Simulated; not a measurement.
# Tl2Zn2Sb2, a composed functional: a self-consistent calculation at fixed positions

Program: an electronic-structure code (development build), plane waves with its own PAW datasets. The cell is a known structure type with other elements put in, then strained and with its atoms displaced. It was generated, and needn't be a real material.

## Input

Lengths are in Å, energies in eV and positions fractional. Keys for the starting density, mixing and convergence are left out.

```yaml
crystal:
  lattice:
    - [4.395286, 0.031279, -0.06698]
    - [-2.170555, 3.567254, 0.070287]
    - [-0.154909, 0.098269, 10.493993]
  atoms:
    - { symbol: Tl, position: [0.114809, 0.057951, 0.988755] }
    - { symbol: Tl, position: [0.984516, 0.899822, 0.471893] }
    - { symbol: Zn, position: [0.330329, 0.577409, 0.768948] }
    - { symbol: Zn, position: [0.711873, 0.40286, 0.274109] }
    - { symbol: Sb, position: [0.294804, 0.628274, 0.271693] }
    - { symbol: Sb, position: [0.713096, 0.326319, 0.731318] }
kpoints:
  mp_grid: { grid: [5, 5, 2], shift: [0.0, 0.5, 0.5] }
magnetization:
  spin_polarized: false
scf:
  occupations: { method: fermi_dirac }
  lower_state_search: "off"
hamiltonian:
  pseudopotentials: { kind: paw }
  xc: { exchange: { b88: 0.26, rpw86: 0.74 }, correlation: pbe }
basis:
  ecutwfc: 420
```

## Result

- Free energy: -42771.9007 eV per cell, -7128.6501 eV per atom (its zero depends on the PAW datasets)
- Energy extrapolated to zero smearing: -42771.8687 eV per cell
- Valence electrons: 80
- k-points at the start of the run: 25
- Spin: not polarised

Electrons near each atom are the smooth valence density's integral over a sphere (radii in Å: Tl 1.40, Zn 1.40, Sb 1.40). The spheres may overlap, only waves up to 11 Å⁻¹ are summed, and the values aren't ionic charges.

| Atom | Electrons |
|---|---|
| Tl 1 | 11.18 |
| Tl 2 | 11.26 |
| Zn 3 | 11.50 |
| Zn 4 | 11.64 |
| Sb 5 | 13.38 |
| Sb 6 | 13.27 |

Long-wave Fourier components of the smooth valence density, as its integral over the cell times exp(-iG·r), in electrons:

| h k l | d, Å | Re | Im |
|---|---|---|---|
| 0 0 1 | 10.489 | -3.83 | -1.18 |
| 0 0 2 | 5.244 | -24.3 | 11.0 |
| 1 0 0 | 3.771 | 2.70 | -3.74 |
| 1 -1 0 | 3.720 | -1.24 | -4.31 |
| 0 1 0 | 3.582 | -13.1 | -0.74 |
| 1 0 -1 | 3.566 | 0.74 | -5.47 |
| 1 -1 -1 | 3.547 | 5.61 | 2.99 |
| 1 0 1 | 3.531 | -3.51 | -10.9 |
| 0 0 3 | 3.496 | 9.10 | -2.93 |
| 1 -1 1 | 3.467 | -0.14 | 3.33 |
| 0 1 1 | 3.411 | 10.1 | -4.93 |
| 0 1 -1 | 3.369 | -4.68 | -6.92 |
| 1 -1 -2 | 3.087 | 27.8 | -10.9 |
| 1 0 -2 | 3.084 | 18.2 | -6.23 |

This state isn't known to be the ground state.
